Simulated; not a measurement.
# MgSi7C8, PBE: a self-consistent calculation at fixed positions

Program: an electronic-structure code (development build), plane waves with its own PAW datasets. The cell is a crystal's, with a point defect. It was generated, and needn't be a real material.

## Input

Lengths are in Å, energies in eV and positions fractional. Keys for the starting density, mixing and convergence are left out.

```yaml
crystal:
  lattice:
    - [0.0, 4.33751831, 4.33751831]
    - [4.33751831, 0.0, 4.33751831]
    - [4.33751831, 4.33751831, 0.0]
  atoms:
    - { symbol: Mg, position: [0.0, 0.0, 0.0] }
    - { symbol: Si, position: [0.0, 0.0, 0.5] }
    - { symbol: Si, position: [0.0, 0.5, 0.0] }
    - { symbol: Si, position: [0.0, 0.5, 0.5] }
    - { symbol: Si, position: [0.5, 0.0, 0.0] }
    - { symbol: Si, position: [0.5, 0.0, 0.5] }
    - { symbol: Si, position: [0.5, 0.5, 0.0] }
    - { symbol: Si, position: [0.5, 0.5, 0.5] }
    - { symbol: C, position: [0.133414402, 0.133414402, 0.133414402], spin: 0.11 }
    - { symbol: C, position: [0.133414402, 0.133414402, 0.599756795], spin: 0.11 }
    - { symbol: C, position: [0.133414402, 0.599756795, 0.133414402], spin: 0.11 }
    - { symbol: C, position: [0.125, 0.625, 0.625] }
    - { symbol: C, position: [0.599756795, 0.133414402, 0.133414402], spin: 0.11 }
    - { symbol: C, position: [0.625, 0.125, 0.625] }
    - { symbol: C, position: [0.625, 0.625, 0.125] }
    - { symbol: C, position: [0.625, 0.625, 0.625] }
kpoints:
  mp_grid: { grid: [4, 4, 4], shift: [0.0, 0.0, 0.0] }
magnetization:
  spin_polarized: true
scf:
  occupations: { method: fermi_dirac, width: 0.0126 }
  lower_state_search: "off"
hamiltonian:
  pseudopotentials: { kind: paw }
  xc: pbe
basis:
  ecutwfc: 420
```

## Result

- Free energy: -8380.4795 eV per cell, -523.7800 eV per atom (its zero depends on the PAW datasets)
- Valence electrons: 70
- Spin: collinear
- Total spin moment of the cell: about 0.3 μB

Electrons near each atom are the smooth valence density's integral over a sphere (radii in Å: Mg 1.40, Si 1.40, C 1.06). The spheres may overlap, only waves up to 11 Å⁻¹ are summed, and the values aren't ionic charges. The spin moments are the program's own, from other spheres that don't overlap.

| Atom | Electrons | Spin moment, μB |
|---|---|---|
| Mg 1 | 10.06 | 0.01 |
| Si 2 | 4.70 | 0.00 |
| Si 3 | 4.70 | 0.00 |
| Si 4 | 4.70 | 0.00 |
| Si 5 | 4.70 | 0.00 |
| Si 6 | 4.70 | 0.00 |
| Si 7 | 4.70 | 0.00 |
| Si 8 | 4.58 | 0.00 |
| C 9 | 4.21 | 0.05 |
| C 10 | 4.21 | 0.05 |
| C 11 | 4.21 | 0.05 |
| C 12 | 4.28 | 0.00 |
| C 13 | 4.21 | 0.05 |
| C 14 | 4.28 | 0.00 |
| C 15 | 4.28 | 0.00 |
| C 16 | 4.28 | 0.00 |

Long-wave Fourier components of the smooth valence density, as its integral over the cell times exp(-iG·r), in electrons:

| h k l | d, Å | Re | Im |
|---|---|---|---|
| 0 0 1 | 5.008 | 5.40 | -0.82 |
| 0 1 0 | 5.008 | 5.40 | -0.82 |
| 1 0 0 | 5.008 | 5.40 | -0.82 |
| 1 1 1 | 5.008 | 5.40 | 0.82 |
| 0 1 1 | 4.338 | 4.76 | 0.00 |
| 1 0 1 | 4.338 | 4.76 | 0.00 |
| 1 1 0 | 4.338 | 4.76 | 0.00 |
| 0 1 -1 | 3.067 | 6.24 | 0.00 |
| 1 0 -1 | 3.067 | 6.24 | 0.00 |
| 1 1 2 | 3.067 | 6.24 | 0.00 |
| 1 2 1 | 3.067 | 6.24 | 0.00 |
| 1 -1 0 | 3.067 | 6.24 | 0.00 |
| 2 1 1 | 3.067 | 6.24 | 0.00 |
| 0 1 2 | 2.616 | 5.97 | 0.27 |

This state isn't known to be the ground state.
